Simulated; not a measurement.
# Au2Lu2, LDA: a self-consistent calculation at fixed positions

Program: an electronic-structure code (development build), plane waves with its own PAW datasets. The cell is strained, with displaced atoms. It was generated, and needn't be a real material.

## Input

Lengths are in Å, energies in eV and positions fractional. Keys for the starting density, mixing and convergence are left out.

```yaml
crystal:
  lattice:
    - [6.847449, -0.154281, 0.034345]
    - [-0.077141, 3.454277, 0.013156]
    - [0.017172, 0.013156, 3.463577]
  atoms:
    - { symbol: Au, position: [0.991432, 0.008964, 0.0584] }
    - { symbol: Au, position: [0.480102, 0.007381, 0.004911] }
    - { symbol: Lu, position: [0.229833, 0.53263, 0.455178] }
    - { symbol: Lu, position: [0.728671, 0.504453, 0.500235] }
kpoints:
  mp_grid: { grid: [3, 5, 5], shift: [0.0, 0.0, 0.5] }
magnetization:
  spin_polarized: false
scf:
  occupations: { method: gaussian, width: 0.0134 }
  lower_state_search: "off"
hamiltonian:
  pseudopotentials: { kind: paw }
  xc: lda
basis:
  ecutwfc: 420
```

## Result

- Free energy: -54719.2229 eV per cell, -13679.8057 eV per atom (its zero depends on the PAW datasets)
- Energy extrapolated to zero smearing: -54719.2227 eV per cell
- Valence electrons: 88
- k-points at the start of the run: 38
- Spin: not polarised

Electrons near each atom are the smooth valence density's integral over a sphere (radii in Å: Au 1.40, Lu 1.40). The spheres may overlap, only waves up to 11 Å⁻¹ are summed, and the values aren't ionic charges.

| Atom | Electrons |
|---|---|
| Au 1 | 18.02 |
| Au 2 | 18.00 |
| Lu 3 | 23.02 |
| Lu 4 | 22.94 |

Long-wave Fourier components of the smooth valence density, as its integral over the cell times exp(-iG·r), in electrons:

| h k l | d, Å | Re | Im |
|---|---|---|---|
| 1 0 0 | 6.842 | -0.05 | -1.25 |
| 0 0 1 | 3.463 | -11.0 | -10.3 |
| 0 1 0 | 3.452 | -10.5 | 2.96 |
| 2 0 0 | 3.421 | -10.0 | -4.90 |
| 1 -1 0 | 3.139 | -2.79 | -1.45 |
| 1 0 1 | 3.103 | -5.18 | -6.16 |
| 1 0 -1 | 3.077 | 4.11 | 3.03 |
| 1 1 0 | 3.027 | 3.22 | -0.90 |
| 2 -1 0 | 2.486 | 46.7 | 15.5 |
| 0 1 1 | 2.455 | 48.0 | -3.91 |
| 2 0 1 | 2.446 | 45.6 | 11.2 |
| 0 1 -1 | 2.435 | 46.3 | -4.64 |
| 2 0 -1 | 2.421 | 46.3 | 10.4 |
| 2 1 0 | 2.377 | 46.7 | 6.49 |

This state isn't known to be the ground state.
